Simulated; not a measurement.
# Cl4N4Ni4, PBE +U: a self-consistent calculation at fixed positions

Program: an electronic-structure code (development build), plane waves with its own PAW datasets. The cell is a known structure type with other elements put in, at an estimated volume. It was generated, and needn't be a real material.

## Input

Lengths are in Å, energies in eV and positions fractional. Keys for the starting density, mixing and convergence are left out.

```yaml
crystal:
  lattice:
    - [3.86030072, 3.19452892, 0.0]
    - [3.86030072, -3.19452892, 0.0]
    - [0.0, 0.0, 7.65098406]
  atoms:
    - { symbol: Cl, position: [0.0, 0.0, 0.33] }
    - { symbol: Cl, position: [0.5, 0.5, 0.33] }
    - { symbol: Cl, position: [0.0, 0.5, 0.67] }
    - { symbol: Cl, position: [0.5, 0.0, 0.67] }
    - { symbol: "N", position: [0.0, 0.0, 0.95] }
    - { symbol: "N", position: [0.5, 0.5, 0.95] }
    - { symbol: "N", position: [0.0, 0.5, 0.05] }
    - { symbol: "N", position: [0.5, 0.0, 0.05] }
    - { symbol: Ni, position: [0.25, 0.75, 0.1] }
    - { symbol: Ni, position: [0.75, 0.25, 0.1] }
    - { symbol: Ni, position: [0.25, 0.25, 0.9] }
    - { symbol: Ni, position: [0.75, 0.75, 0.9] }
kpoints:
  mp_grid: { grid: [4, 4, 3], shift: [0.0, 0.0, 0.0] }
magnetization:
  spin_polarized: true
scf:
  occupations: { method: fermi_dirac }
hamiltonian:
  pseudopotentials: { kind: paw }
  xc: pbe
  hubbard:
    projectors: all-electron-ortho-atomic
    sites:
      - { species: Ni, l: d, u_eff: 5.48 }
      - { species: "N", l: p, u_eff: 0.0 }
    v: [{ species: [Ni, "N"], l: [d, p], v: 1.01, r_cut: 2.36 }]
total_charge: -1
basis:
  ecutwfc: 420
```

## Result

- Free energy: -29194.8876 eV per cell, -2432.9073 eV per atom (its zero depends on the PAW datasets)
- Energy extrapolated to zero smearing: -29194.8402 eV per cell
- Valence electrons: 121
- k-points at the start of the run: 14
- Spin: collinear
- Total spin moment of the cell: about -1.0 μB

Electrons near each atom are the smooth valence density's integral over a sphere (radii in Å: Cl 1.28, N 1.02, Ni 1.38). The spheres may overlap, only waves up to 11 Å⁻¹ are summed, and the values aren't ionic charges. The spin moments are the program's own, from other spheres that don't overlap.

| Atom | Electrons | Spin moment, μB |
|---|---|---|
| Cl 1 | 6.22 | 0.04 |
| Cl 2 | 6.22 | 0.04 |
| Cl 3 | 6.22 | 0.04 |
| Cl 4 | 6.22 | 0.04 |
| N 5 | 4.73 | 0.42 |
| N 6 | 4.73 | 0.42 |
| N 7 | 4.73 | 0.42 |
| N 8 | 4.73 | 0.42 |
| Ni 9 | 18.24 | -0.79 |
| Ni 10 | 18.24 | -0.79 |
| Ni 11 | 18.24 | -0.79 |
| Ni 12 | 18.24 | -0.79 |

Long-wave Fourier components of the smooth valence density, as its integral over the cell times exp(-iG·r), in electrons:

| h k l | d, Å | Re | Im |
|---|---|---|---|
| 0 0 1 | 7.651 | 60.8 | 0.00 |
| 0 0 2 | 3.825 | 21.0 | 0.00 |
| 1 1 1 | 3.446 | 0.00 | -43.4 |
| 1 1 -1 | 3.446 | 0.00 | 43.4 |
| 1 -1 1 | 2.948 | 0.00 | 23.5 |
| 1 -1 -1 | 2.948 | 0.00 | -23.5 |
| 1 1 2 | 2.717 | 0.00 | -31.6 |
| 1 1 -2 | 2.717 | 0.00 | 31.6 |
| 0 0 3 | 2.550 | 2.37 | 0.00 |
| 0 2 0 | 2.461 | -27.8 | 0.00 |
| 2 0 0 | 2.461 | -27.8 | 0.00 |
| 1 -1 2 | 2.452 | 0.00 | 60.8 |
| 1 -1 -2 | 2.452 | 0.00 | -60.8 |
| 0 2 1 | 2.343 | -32.5 | 0.00 |

This state isn't known to be the ground state.
